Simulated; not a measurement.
# Cl8Pa2, PBE: a self-consistent calculation at fixed positions

Program: an electronic-structure code (development build), plane waves with its own PAW datasets. The cell matches entry 4031206 of the Crystallography Open Database, at 1.003 times its volume per atom.

## Input

Lengths are in Å, energies in eV and positions fractional. Keys for the starting density, mixing and convergence are left out.

```yaml
crystal:
  lattice:
    - [-4.192561, 4.192561, 3.744127]
    - [4.192561, -4.192561, 3.744127]
    - [4.192561, 4.192561, -3.744127]
  atoms:
    - { symbol: Cl, position: [0.352, 0.795, 0.557] }
    - { symbol: Cl, position: [0.795, 0.738, 0.443] }
    - { symbol: Cl, position: [0.738, 0.795, 0.943] }
    - { symbol: Cl, position: [0.795, 0.352, 0.057] }
    - { symbol: Cl, position: [0.648, 0.205, 0.443] }
    - { symbol: Cl, position: [0.205, 0.648, 0.943] }
    - { symbol: Cl, position: [0.262, 0.205, 0.057] }
    - { symbol: Cl, position: [0.205, 0.262, 0.557] }
    - { symbol: Pa, position: [0.125, 0.875, 0.25] }
    - { symbol: Pa, position: [0.875, 0.125, 0.75] }
kpoints:
  mp_grid: { grid: [3, 3, 3], shift: [0.0, 0.0, 0.0] }
magnetization:
  spin_polarized: false
scf:
  occupations: { method: fermi_dirac }
  lower_state_search: "off"
hamiltonian:
  pseudopotentials: { kind: paw }
  xc: pbe
basis:
  ecutwfc: 420
```

## Result

- Free energy: -35950.1723 eV per cell, -3595.0172 eV per atom (its zero depends on the PAW datasets)
- Energy extrapolated to zero smearing: -35949.8856 eV per cell
- Valence electrons: 82
- k-points at the start of the run: 6
- Spin: not polarised

Electrons near each atom are the smooth valence density's integral over a sphere (radii in Å: Cl 1.28, Pa 1.40). The spheres may overlap, only waves up to 11 Å⁻¹ are summed, and the values aren't ionic charges.

| Atom | Electrons |
|---|---|
| Cl 1 | 6.25 |
| Cl 2 | 6.25 |
| Cl 3 | 6.25 |
| Cl 4 | 6.25 |
| Cl 5 | 6.25 |
| Cl 6 | 6.25 |
| Cl 7 | 6.25 |
| Cl 8 | 6.25 |
| Pa 9 | 9.64 |
| Pa 10 | 9.64 |

Long-wave Fourier components of the smooth valence density, as its integral over the cell times exp(-iG·r), in electrons:

| h k l | d, Å | Re | Im |
|---|---|---|---|
| 0 1 0 | 5.585 | 11.7 | 0.00 |
| 0 1 -1 | 5.585 | -11.7 | 0.00 |
| 1 0 0 | 5.585 | 11.7 | 0.00 |
| 1 0 -1 | 5.585 | 11.7 | 0.00 |
| 1 -1 1 | 4.193 | -19.2 | 0.00 |
| 1 -1 -1 | 4.193 | 19.2 | 0.00 |
| 0 1 1 | 3.353 | -0.92 | 0.00 |
| 0 1 -2 | 3.353 | 0.92 | 0.00 |
| 1 0 1 | 3.353 | 0.92 | 0.00 |
| 1 0 -2 | 3.353 | 0.92 | 0.00 |
| 1 -2 0 | 3.353 | 0.92 | 0.00 |
| 1 -2 1 | 3.353 | 0.92 | 0.00 |
| 2 -1 0 | 3.353 | 0.92 | 0.00 |
| 2 -1 -1 | 3.353 | -0.92 | 0.00 |

This state isn't known to be the ground state.
